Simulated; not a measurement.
# Al6In, a composed functional: a self-consistent calculation at fixed positions

Program: an electronic-structure code (development build), plane waves with its own PAW datasets. The cell is a crystal's, with a point defect. It was generated, and needn't be a real material.

## Input

Lengths are in Å, energies in eV and positions fractional. Keys for the starting density, mixing and convergence are left out.

```yaml
crystal:
  lattice:
    - [5.170268, -0.000755, -0.000447]
    - [-0.000755, 5.170156, 0.005136]
    - [-0.000447, 0.005136, 5.172665]
  atoms:
    - { symbol: Al, position: [0.227131, 0.019186, 0.51341] }
    - { symbol: Al, position: [0.551179, 0.700799, 0.027433] }
    - { symbol: Al, position: [0.757364, 0.035407, 0.507229] }
    - { symbol: Al, position: [0.526887, 0.238697, 0.95359] }
    - { symbol: Al, position: [0.969398, 0.477799, 0.720868] }
    - { symbol: Al, position: [0.964893, 0.473452, 0.244898] }
    - { symbol: In, position: [0.515294, 0.46027, 0.545393] }
kpoints:
  mp_grid: { grid: [4, 4, 4], shift: [0.0, 0.0, 0.0] }
magnetization:
  spin_polarized: false
scf:
  occupations: { method: fermi_dirac }
  lower_state_search: "off"
hamiltonian:
  pseudopotentials: { kind: paw }
  xc: { exchange: r2scan, correlation: pbesol }
basis:
  ecutwfc: 500
```

## Result

- Free energy: -8870.8944 eV per cell, -1267.2706 eV per atom (its zero depends on the PAW datasets)
- Energy extrapolated to zero smearing: -8870.8667 eV per cell
- Valence electrons: 31
- k-points at the start of the run: 36
- Spin: not polarised

Electrons near each atom are the smooth valence density's integral over a sphere (radii in Å: Al 1.40, In 1.40). The spheres may overlap, only waves up to 11 Å⁻¹ are summed, and the values aren't ionic charges.

| Atom | Electrons |
|---|---|
| Al 1 | 2.00 |
| Al 2 | 2.05 |
| Al 3 | 2.17 |
| Al 4 | 2.21 |
| Al 5 | 2.20 |
| Al 6 | 2.08 |
| In 7 | 11.88 |

Long-wave Fourier components of the smooth valence density, as its integral over the cell times exp(-iG·r), in electrons:

| h k l | d, Å | Re | Im |
|---|---|---|---|
| 0 0 1 | 5.173 | -10.5 | 3.41 |
| 1 0 0 | 5.170 | -10.1 | 2.70 |
| 0 1 0 | 5.170 | -10.6 | -3.89 |
| 0 1 1 | 3.660 | 7.33 | 0.28 |
| 1 0 -1 | 3.657 | 6.43 | 2.21 |
| 1 0 1 | 3.656 | 6.11 | -2.98 |
| 1 -1 0 | 3.656 | 6.85 | -3.26 |
| 1 1 0 | 3.655 | 7.36 | 0.57 |
| 0 1 -1 | 3.653 | 5.18 | 4.65 |
| 1 -1 -1 | 2.988 | -7.45 | 0.39 |
| 1 1 1 | 2.987 | -7.68 | 1.05 |
| 1 -1 1 | 2.984 | -5.56 | 4.23 |
| 1 1 -1 | 2.983 | -6.51 | -3.21 |
| 0 0 2 | 2.586 | 6.11 | -3.62 |

This state isn't known to be the ground state.
